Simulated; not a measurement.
# NaH3, a composed functional: a self-consistent calculation at fixed positions

Program: an electronic-structure code (development build), plane waves with its own PAW datasets. The cell is a known structure type with other elements put in, then strained and with its atoms displaced. It was generated, and needn't be a real material.

## Input

Lengths are in Å, energies in eV and positions fractional. Keys for the starting density, mixing and convergence are left out.

```yaml
crystal:
  lattice:
    - [1.142195, -3.140129, 0.043501]
    - [-0.012776, 1.812936, -2.806694]
    - [3.691479, 3.12505, -0.030935]
  atoms:
    - { symbol: Na, position: [0.022154, 0.979511, 0.998545] }
    - { symbol: H, position: [0.49672, 0.499527, 0.5048] }
    - { symbol: H, position: [0.450969, 0.621763, 0.224185] }
    - { symbol: H, position: [0.579429, 0.395814, 0.763688] }
kpoints:
  mp_grid: { grid: [4, 4, 3], shift: [0, 0, 0] }
magnetization:
  spin_polarized: false
scf:
  occupations: { method: methfessel_paxton, width: 0.0184 }
hamiltonian:
  pseudopotentials: { kind: paw }
  xc:
    exchange: hjs_pbesol
    correlation: pbesol
    exx: { coeff: 0.175, omega: 0.283 }
basis:
  ecutwfc: 420
```

## Result

The hybrid ran on the mesh above. Its free energy and density were then corrected to a 6×6×4 mesh, by adding the change that a PBEsol run showed between the two meshes.

- Free energy: -1524.6755 eV per cell, -381.1689 eV per atom (its zero depends on the PAW datasets)
- Valence electrons: 12
- k-points at the start of the run: 26
- Spin: not polarised

Electrons near each atom are the smooth valence density's integral over a sphere (radii in Å: Na 1.40, H 0.66). The spheres may overlap, only waves up to 11 Å⁻¹ are summed, and the values aren't ionic charges.

| Atom | Electrons |
|---|---|
| Na 1 | 8.39 |
| H 2 | 0.53 |
| H 3 | 0.65 |
| H 4 | 0.66 |

Long-wave Fourier components of the smooth valence density, as its integral over the cell times exp(-iG·r), in electrons:

| h k l | d, Å | Re | Im |
|---|---|---|---|
| 0 0 1 | 4.431 | 7.05 | 0.07 |
| 1 -1 -1 | 2.847 | 4.49 | -1.70 |
| 1 0 0 | 2.791 | 4.53 | -0.79 |
| 0 1 0 | 2.783 | 4.77 | 0.90 |
| 1 -1 0 | 2.671 | 7.25 | -1.68 |
| 0 1 1 | 2.625 | 7.48 | 0.85 |
| 1 0 -1 | 2.613 | 7.07 | -0.97 |
| 0 0 2 | 2.216 | 5.03 | -0.03 |
| 1 -1 -2 | 2.190 | 5.17 | -1.50 |
| 1 0 1 | 2.171 | 5.48 | -0.73 |
| 0 1 -1 | 2.157 | 5.22 | 0.77 |
| 1 -1 1 | 1.965 | 5.63 | -1.31 |
| 0 1 2 | 1.950 | 5.66 | 0.83 |
| 1 0 -2 | 1.937 | 5.70 | -1.00 |

This state isn't known to be the ground state.
